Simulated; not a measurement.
# InAg2Ce, PBEsol: a self-consistent calculation at fixed positions

Program: an electronic-structure code (development build), plane waves with its own PAW datasets. The cell is strained, with displaced atoms. It was generated, and needn't be a real material.

## Input

Lengths are in Å, energies in eV and positions fractional. Keys for the starting density, mixing and convergence are left out.

```yaml
crystal:
  lattice:
    - [-0.094099, 3.441815, 3.586515]
    - [3.345983, 0.008466, 3.48395]
    - [3.480014, 3.473281, -0.125566]
  atoms:
    - { symbol: In, position: [0.498296, 0.540139, 0.535941] }
    - { symbol: Ag, position: [0.321337, 0.199938, 0.283902] }
    - { symbol: Ag, position: [0.690164, 0.75733, 0.752044] }
    - { symbol: Ce, position: [0.036925, 0.004449, 0.985808] }
kpoints:
  mp_grid: { grid: [5, 5, 4], shift: [0.5, 0.5, 0.0] }
magnetization:
  spin_polarized: false
scf:
  occupations: { method: fermi_dirac, width: 0.0164 }
  lower_state_search: "off"
hamiltonian:
  pseudopotentials: { kind: paw }
  xc: pbesol
basis:
  ecutwfc: 420
```

## Result

- Free energy: -27054.7798 eV per cell, -6763.6949 eV per atom (its zero depends on the PAW datasets)
- Energy extrapolated to zero smearing: -27054.7757 eV per cell
- Valence electrons: 63
- k-points at the start of the run: 51
- Spin: not polarised

Electrons near each atom are the smooth valence density's integral over a sphere (radii in Å: In 1.40, Ag 1.40, Ce 1.40). The spheres may overlap, only waves up to 11 Å⁻¹ are summed, and the values aren't ionic charges.

| Atom | Electrons |
|---|---|
| In 1 | 11.63 |
| Ag 2 | 18.22 |
| Ag 3 | 18.29 |
| Ce 4 | 9.41 |

Long-wave Fourier components of the smooth valence density, as its integral over the cell times exp(-iG·r), in electrons:

| h k l | d, Å | Re | Im |
|---|---|---|---|
| 0 0 1 | 4.153 | -5.34 | 3.12 |
| 1 0 0 | 4.103 | -14.8 | -1.29 |
| 1 1 1 | 3.963 | 7.94 | 2.92 |
| 0 1 0 | 3.949 | 2.92 | 2.83 |
| 1 1 0 | 3.592 | -13.2 | -6.35 |
| 0 1 1 | 3.454 | -14.5 | -4.12 |
| 1 0 1 | 3.453 | -10.0 | 0.97 |
| 1 0 -1 | 2.574 | 30.4 | 2.11 |
| 0 1 -1 | 2.497 | 29.4 | 4.55 |
| 2 1 1 | 2.482 | 24.1 | -4.72 |
| 1 1 2 | 2.456 | 26.7 | -6.59 |
| 1 -1 0 | 2.429 | 25.7 | -1.96 |
| 1 2 1 | 2.413 | 27.7 | -2.05 |
| 1 1 -1 | 2.196 | -5.74 | -1.21 |

This state isn't known to be the ground state.
